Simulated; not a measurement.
# GdOs2Si2, PBE: a self-consistent calculation at fixed positions

Program: an electronic-structure code (development build), plane waves with its own PAW datasets. The cell is a known structure type with other elements put in, then strained and with its atoms displaced. It was generated, and needn't be a real material.

## Input

Lengths are in Å, energies in eV and positions fractional. Keys for the starting density, mixing and convergence are left out.

```yaml
crystal:
  lattice:
    - [2.082513, 3.673939, -0.000723]
    - [-2.122022, 3.696749, -0.055785]
    - [0.087319, -0.051738, 6.594162]
  atoms:
    - { symbol: Gd, position: [0.895305, 0.083674, 0.979842] }
    - { symbol: Os, position: [0.334219, 0.355127, 0.673535] }
    - { symbol: Os, position: [0.610753, 0.70112, 0.330052] }
    - { symbol: Si, position: [0.397387, 0.381754, 0.282528] }
    - { symbol: Si, position: [0.713257, 0.684919, 0.768064] }
kpoints:
  mp_grid: { grid: [5, 5, 3], shift: [0.5, 0.0, 0.5] }
magnetization:
  spin_polarized: false
scf:
  occupations: { method: fermi_dirac }
  lower_state_search: "off"
hamiltonian:
  pseudopotentials: { kind: paw }
  xc: pbe
basis:
  ecutwfc: 420
```

## Result

- Free energy: -33363.6213 eV per cell, -6672.7243 eV per atom (its zero depends on the PAW datasets)
- Energy extrapolated to zero smearing: -33363.1951 eV per cell
- Valence electrons: 58
- k-points at the start of the run: 38
- Spin: not polarised

Electrons near each atom are the smooth valence density's integral over a sphere (radii in Å: Gd 1.40, Os 1.40, Si 1.40). The spheres may overlap, only waves up to 11 Å⁻¹ are summed, and the values aren't ionic charges.

| Atom | Electrons |
|---|---|
| Gd 1 | 16.00 |
| Os 2 | 14.74 |
| Os 3 | 14.89 |
| Si 4 | 4.25 |
| Si 5 | 3.67 |

Long-wave Fourier components of the smooth valence density, as its integral over the cell times exp(-iG·r), in electrons:

| h k l | d, Å | Re | Im |
|---|---|---|---|
| 0 0 1 | 6.592 | 2.03 | 2.18 |
| 1 1 0 | 3.685 | 3.06 | 2.25 |
| 0 1 0 | 3.668 | -1.31 | -3.98 |
| 1 0 0 | 3.635 | -5.81 | 5.73 |
| 0 0 2 | 3.296 | -2.76 | 4.02 |
| 0 1 -1 | 3.247 | 0.18 | -5.16 |
| 1 1 -1 | 3.238 | 28.4 | 1.30 |
| 1 0 1 | 3.204 | 24.6 | 12.1 |
| 1 1 1 | 3.196 | -0.11 | 1.37 |
| 0 1 1 | 3.164 | 27.1 | -7.07 |
| 1 0 -1 | 3.163 | 4.51 | 3.83 |
| 0 1 -2 | 2.490 | 21.0 | -8.21 |
| 1 1 -2 | 2.475 | 1.05 | -1.36 |
| 1 0 2 | 2.460 | 2.03 | 5.79 |

This state isn't known to be the ground state.
